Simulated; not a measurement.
# Be6Gd4, PBE +U: a self-consistent calculation at fixed positions

Program: an electronic-structure code (development build), plane waves with its own PAW datasets. The cell is a known structure type with other elements put in, at an estimated volume. It was generated, and needn't be a real material.

## Input

Lengths are in Å, energies in eV and positions fractional. Keys for the starting density, mixing and convergence are left out.

```yaml
crystal:
  lattice:
    - [6.73186192, 0.0, 0.0]
    - [0.0, 6.73186192, 0.0]
    - [0.0, 0.0, 3.92872955]
  atoms:
    - { symbol: Be, position: [0.3714, 0.8714, 0.5] }
    - { symbol: Be, position: [0.1286, 0.3714, 0.5] }
    - { symbol: Be, position: [0.6286, 0.1286, 0.5] }
    - { symbol: Be, position: [0.8714, 0.6286, 0.5] }
    - { symbol: Be, position: [0.0, 0.0, 0.5] }
    - { symbol: Be, position: [0.5, 0.5, 0.5] }
    - { symbol: Gd, position: [0.1734, 0.6734, 0.0], spin: 7.0 }
    - { symbol: Gd, position: [0.3266, 0.1734, 0.0], spin: 7.0 }
    - { symbol: Gd, position: [0.8266, 0.3266, 0.0], spin: 7.0 }
    - { symbol: Gd, position: [0.6734, 0.8266, 0.0], spin: 7.0 }
kpoints:
  mp_grid: { grid: [3, 3, 5], shift: [0.0, 0.0, 0.0] }
magnetization:
  spin_polarized: true
scf:
  occupations: { method: fermi_dirac }
hamiltonian:
  pseudopotentials: { kind: paw }
  xc: pbe
  hubbard:
    projectors: all-electron-ortho-atomic
    sites: [{ species: Gd, l: f, u_eff: 2.19 }]
basis:
  ecutwfc: 420
```

## Result

- Free energy: -37882.8277 eV per cell, -3788.2828 eV per atom (its zero depends on the PAW datasets)
- Energy extrapolated to zero smearing: -37882.6985 eV per cell
- Valence electrons: 84
- k-points at the start of the run: 9
- Spin: collinear
- Total spin moment of the cell: about 30.9 μB

Electrons near each atom are the smooth valence density's integral over a sphere (radii in Å: Be 1.31, Gd 1.40). The spheres may overlap, only waves up to 11 Å⁻¹ are summed, and the values aren't ionic charges. The spin moments are the program's own, from other spheres that don't overlap.

| Atom | Electrons | Spin moment, μB |
|---|---|---|
| Be 1 | 1.84 | 0.09 |
| Be 2 | 1.84 | 0.09 |
| Be 3 | 1.84 | 0.09 |
| Be 4 | 1.84 | 0.09 |
| Be 5 | 1.55 | 0.01 |
| Be 6 | 1.55 | 0.01 |
| Gd 7 | 15.81 | 7.12 |
| Gd 8 | 15.81 | 7.12 |
| Gd 9 | 15.81 | 7.12 |
| Gd 10 | 15.81 | 7.12 |

Long-wave Fourier components of the smooth valence density, as its integral over the cell times exp(-iG·r), in electrons:

| h k l | d, Å | Re | Im |
|---|---|---|---|
| 1 1 0 | 4.760 | -12.0 | 0.00 |
| 1 -1 0 | 4.760 | -12.0 | 0.00 |
| 0 0 1 | 3.929 | 44.6 | 0.00 |
| 0 2 0 | 3.366 | -24.6 | 0.00 |
| 2 0 0 | 3.366 | -24.6 | 0.00 |
| 1 1 1 | 3.030 | -9.06 | 0.00 |
| 1 1 -1 | 3.030 | -9.06 | 0.00 |
| 1 -1 1 | 3.030 | -9.06 | 0.00 |
| 1 -1 -1 | 3.030 | -9.06 | 0.00 |
| 1 2 0 | 3.011 | -28.5 | 0.00 |
| 1 -2 0 | 3.011 | 28.5 | 0.00 |
| 2 1 0 | 3.011 | 28.5 | 0.00 |
| 2 -1 0 | 3.011 | -28.5 | 0.00 |
| 0 2 1 | 2.556 | -20.8 | 0.00 |

This state isn't known to be the ground state.
